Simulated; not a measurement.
# Ni2S2Si, PBE0: a self-consistent calculation at fixed positions

Program: an electronic-structure code (development build), plane waves with its own PAW datasets. The cell is a known structure type with other elements put in, at an estimated volume. It was generated, and needn't be a real material.

## Input

Lengths are in Å, energies in eV and positions fractional. Keys for the starting density, mixing and convergence are left out.

```yaml
crystal:
  lattice:
    - [1.61826673, 2.80291398, 0.0]
    - [-1.61826673, 2.80291398, 0.0]
    - [0.0, -1.86860932, 8.39119465]
  atoms:
    - { symbol: Ni, position: [0.374, 0.374, 0.122], spin: 2.0 }
    - { symbol: Ni, position: [0.626, 0.626, 0.878], spin: -2.0 }
    - { symbol: S, position: [0.23, 0.23, 0.69] }
    - { symbol: S, position: [0.77, 0.77, 0.31] }
    - { symbol: Si, position: [0.0, 0.0, 0.0] }
kpoints:
  mp_grid: { grid: [6, 6, 2], shift: [0, 0, 0] }
magnetization:
  spin_polarized: true
scf:
  occupations: { method: fermi_dirac }
hamiltonian:
  pseudopotentials: { kind: paw }
  xc: pbe0
basis:
  ecutwfc: 420
```

## Result

- Free energy: -14115.9556 eV per cell, -2823.1911 eV per atom (its zero depends on the PAW datasets)
- Energy extrapolated to zero smearing: -14115.9473 eV per cell
- Valence electrons: 52
- k-points at the start of the run: 26
- Spin: collinear
- Total spin moment of the cell: about -1.0 μB

Electrons near each atom are the smooth valence density's integral over a sphere (radii in Å: Ni 1.38, S 1.32, Si 1.40). The spheres may overlap, only waves up to 11 Å⁻¹ are summed, and the values aren't ionic charges. The spin moments are the program's own, from other spheres that don't overlap.

| Atom | Electrons | Spin moment, μB |
|---|---|---|
| Ni 1 | 18.37 | -0.18 |
| Ni 2 | 18.37 | -0.18 |
| S 3 | 5.10 | -0.24 |
| S 4 | 5.10 | -0.24 |
| Si 5 | 4.61 | 0.00 |

Long-wave Fourier components of the smooth valence density, as its integral over the cell times exp(-iG·r), in electrons:

| h k l | d, Å | Re | Im |
|---|---|---|---|
| 0 0 1 | 8.391 | 24.3 | 0.00 |
| 0 0 2 | 4.196 | -2.37 | 0.00 |
| 0 0 3 | 2.797 | -12.5 | 0.00 |
| 0 1 0 | 2.786 | -17.1 | 0.00 |
| 1 0 0 | 2.786 | -17.1 | 0.00 |
| 1 1 -1 | 2.786 | -17.1 | 0.00 |
| 0 1 -1 | 2.736 | -3.72 | 0.00 |
| 1 0 -1 | 2.736 | -3.72 | 0.00 |
| 1 1 0 | 2.736 | -3.72 | 0.00 |
| 0 1 1 | 2.561 | -21.2 | 0.00 |
| 1 0 1 | 2.561 | -21.2 | 0.00 |
| 1 1 -2 | 2.561 | -21.2 | 0.00 |
| 0 1 -2 | 2.449 | 18.9 | 0.00 |
| 1 0 -2 | 2.449 | 18.9 | 0.00 |

This state isn't known to be the ground state.
